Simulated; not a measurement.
# Ge6Tb2Ni, r2SCAN: a self-consistent calculation at fixed positions

Program: an electronic-structure code (development build), plane waves with its own PAW datasets. The cell is a known structure type with other elements put in, then strained and with its atoms displaced. It was generated, and needn't be a real material.

## Input

Lengths are in Å, energies in eV and positions fractional. Keys for the starting density, mixing and convergence are left out.

```yaml
crystal:
  lattice:
    - [0.022128, 4.097049, 0.032688]
    - [4.523448, 0.022128, -0.134419]
    - [2.587228, 1.983122, -10.105838]
  atoms:
    - { symbol: Ge, position: [0.079547, 0.557861, 0.864147] }
    - { symbol: Ge, position: [0.551451, 0.069533, 0.868753] }
    - { symbol: Ge, position: [0.884656, 0.444798, 0.132882] }
    - { symbol: Ge, position: [0.390785, 0.94171, 0.133479] }
    - { symbol: Tb, position: [0.18941, 0.178583, 0.638948] }
    - { symbol: Tb, position: [0.837065, 0.780409, 0.372435] }
    - { symbol: Ge, position: [0.370094, 0.330827, 0.325051] }
    - { symbol: Ge, position: [0.647735, 0.630056, 0.692661] }
    - { symbol: Ni, position: [0.99468, 0.995835, 0.00598] }
kpoints:
  mp_grid: { grid: [5, 4, 2], shift: [0.0, 0.0, 0.0] }
magnetization:
  spin_polarized: false
scf:
  occupations: { method: fermi_dirac }
  lower_state_search: standard
hamiltonian:
  pseudopotentials: { kind: paw }
  xc: r2scan
basis:
  ecutwfc: 500
```

## Result

- Free energy: -51567.6246 eV per cell, -5729.7361 eV per atom (its zero depends on the PAW datasets)
- Energy extrapolated to zero smearing: -51567.4545 eV per cell
- Valence electrons: 140
- k-points at the start of the run: 22
- Spin: not polarised

Electrons near each atom are the smooth valence density's integral over a sphere (radii in Å: Ge 1.40, Tb 1.40, Ni 1.38). The spheres may overlap, only waves up to 11 Å⁻¹ are summed, and the values aren't ionic charges.

| Atom | Electrons |
|---|---|
| Ge 1 | 12.92 |
| Ge 2 | 13.00 |
| Ge 3 | 12.88 |
| Ge 4 | 13.01 |
| Tb 5 | 16.82 |
| Tb 6 | 16.79 |
| Ge 7 | 12.97 |
| Ge 8 | 13.02 |
| Ni 9 | 17.91 |

Long-wave Fourier components of the smooth valence density, as its integral over the cell times exp(-iG·r), in electrons:

| h k l | d, Å | Re | Im |
|---|---|---|---|
| 0 0 1 | 10.040 | 18.5 | 0.84 |
| 0 0 2 | 5.020 | -8.24 | 0.81 |
| 0 1 1 | 4.465 | 19.2 | -0.48 |
| 0 1 0 | 4.350 | 10.8 | -0.65 |
| 1 0 0 | 4.027 | 12.3 | -1.22 |
| 1 0 1 | 4.001 | 16.3 | -1.22 |
| 0 1 2 | 3.855 | 11.8 | -2.40 |
| 0 1 -1 | 3.642 | 10.9 | 0.64 |
| 1 0 -1 | 3.519 | 7.72 | 1.56 |
| 1 0 2 | 3.469 | 13.2 | -0.48 |
| 0 0 3 | 3.347 | 20.6 | -7.19 |
| 0 1 3 | 3.097 | 28.4 | 0.24 |
| 1 1 1 | 3.051 | 17.9 | -4.16 |
| 1 -1 0 | 3.018 | 17.8 | -14.6 |

This state isn't known to be the ground state.
